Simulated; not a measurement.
# SRe, HSE06: a self-consistent calculation at fixed positions

Program: an electronic-structure code (development build), plane waves with its own PAW datasets. The cell is a known structure type with other elements put in, at an estimated volume. It was generated, and needn't be a real material.

## Input

Lengths are in Å, energies in eV and positions fractional. Keys for the starting density, mixing and convergence are left out.

```yaml
crystal:
  lattice:
    - [0.0, 2.68495795, 2.68495795]
    - [2.68495795, 0.0, 2.68495795]
    - [2.68495795, 2.68495795, 0.0]
  atoms:
    - { symbol: S, position: [0.0, 0.0, 0.0], spin: 0.0 }
    - { symbol: Re, position: [0.25, 0.25, 0.25], spin: 2.0 }
kpoints:
  mp_grid: { grid: [4, 4, 4], shift: [0, 0, 0] }
magnetization:
  spin_polarized: true
scf:
  occupations: { method: fermi_dirac }
hamiltonian:
  pseudopotentials: { kind: paw }
  xc: hse06
basis:
  ecutwfc: 420
```

## Result

The hybrid ran on the mesh above. Its free energy and density were then corrected to a 6×6×6 mesh, by adding the change that a PBE run showed between the two meshes.

- Free energy: -11770.8323 eV per cell, -5885.4161 eV per atom (its zero depends on the PAW datasets)
- Valence electrons: 21
- k-points at the start of the run: 8
- Spin: collinear
- Total spin moment of the cell: about 0.1 μB

Electrons near each atom are the smooth valence density's integral over a sphere (radii in Å: S 1.32, Re 1.40). The spheres may overlap, only waves up to 11 Å⁻¹ are summed, and the values aren't ionic charges. The spin moments are the program's own, from other spheres that don't overlap.

| Atom | Electrons | Spin moment, μB |
|---|---|---|
| S 1 | 5.86 | 0.00 |
| Re 2 | 13.79 | 0.04 |

Long-wave Fourier components of the smooth valence density, as its integral over the cell times exp(-iG·r), in electrons:

| h k l | d, Å | Re | Im |
|---|---|---|---|
| 0 0 1 | 3.100 | 2.73 | -8.48 |
| 0 1 0 | 3.100 | 2.73 | -8.48 |
| 1 0 0 | 3.100 | 2.73 | -8.48 |
| 1 1 1 | 3.100 | 2.73 | 8.48 |
| 0 1 1 | 2.685 | -5.22 | 0.00 |
| 1 0 1 | 2.685 | -5.22 | 0.00 |
| 1 1 0 | 2.685 | -5.22 | 0.00 |
| 1 2 1 | 1.899 | 4.69 | 0.00 |
| 2 1 1 | 1.899 | 4.69 | 0.00 |
| 0 1 -1 | 1.899 | 4.69 | 0.00 |
| 1 0 -1 | 1.899 | 4.69 | 0.00 |
| 1 1 2 | 1.899 | 4.69 | 0.00 |
| 1 -1 0 | 1.899 | 4.69 | 0.00 |
| 0 1 2 | 1.619 | 0.04 | 2.81 |

This state isn't known to be the ground state.
